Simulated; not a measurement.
# TiInNi2, PBE with spin-orbit coupling: a self-consistent calculation at fixed positions

Program: an electronic-structure code (development build), plane waves with its own PAW datasets. The cell is a known structure type with other elements put in, then strained and with its atoms displaced. It was generated, and needn't be a real material.

## Input

Lengths are in Å, energies in eV and positions fractional. Keys for the starting density, mixing and convergence are left out.

```yaml
crystal:
  lattice:
    - [-0.024376, 3.09331, 3.110927]
    - [3.099712, -0.015632, 3.102182]
    - [3.05866, 3.043513, 0.02542]
  atoms:
    - { symbol: Ti, position: [0.527448, 0.454381, 0.537945] }
    - { symbol: In, position: [0.019379, 0.052507, 0.948081] }
    - { symbol: Ni, position: [0.268356, 0.202967, 0.290905] }
    - { symbol: Ni, position: [0.775381, 0.763777, 0.694261] }
kpoints:
  mp_grid: { grid: [5, 5, 5], shift: [0.5, 0.0, 0.0] }
magnetization:
  noncollinear: true
  spin_orbit: true
scf:
  occupations: { method: fermi_dirac, width: 0.0288 }
hamiltonian:
  pseudopotentials: { kind: paw_fr }
  xc: pbe
basis:
  ecutwfc: 420
```

## Result

- Free energy: -19780.2971 eV per cell, -4945.0743 eV per atom (its zero depends on the PAW datasets)
- Energy extrapolated to zero smearing: -19780.2930 eV per cell
- Valence electrons: 61
- k-points at the start of the run: 63
- Spin: spinor wavefunctions, with every site's spin moment under 0.01 μB

Electrons near each atom are the smooth valence density's integral over a sphere (radii in Å: Ti 1.40, In 1.40, Ni 1.38). The spheres may overlap, only waves up to 11 Å⁻¹ are summed, and the values aren't ionic charges.

| Atom | Electrons |
|---|---|
| Ti 1 | 10.91 |
| In 2 | 11.86 |
| Ni 3 | 17.82 |
| Ni 4 | 17.75 |

Long-wave Fourier components of the smooth valence density, as the integral over the cell of the density times exp(-iG·r), in electrons:

| h k l | d, Å | Re | Im |
|---|---|---|---|
| 1 0 0 | 3.597 | 1.16 | 0.27 |
| 0 1 0 | 3.583 | 5.90 | -4.59 |
| 1 1 1 | 3.559 | 3.11 | -0.02 |
| 0 0 1 | 3.520 | -8.55 | 4.30 |
| 1 1 0 | 3.094 | -12.7 | -1.66 |
| 0 1 1 | 3.091 | -12.0 | -3.81 |
| 1 0 1 | 3.076 | -12.1 | 1.00 |
| 1 -1 0 | 2.204 | 31.7 | -6.59 |
| 2 1 1 | 2.193 | 32.5 | -5.63 |
| 1 2 1 | 2.193 | 32.2 | 1.15 |
| 1 0 -1 | 2.180 | 31.0 | -5.82 |
| 0 1 -1 | 2.169 | 28.3 | 0.58 |
| 1 1 2 | 2.157 | 30.5 | 0.41 |
| 0 2 1 | 1.875 | -1.55 | -3.21 |

This state isn't known to be the ground state.
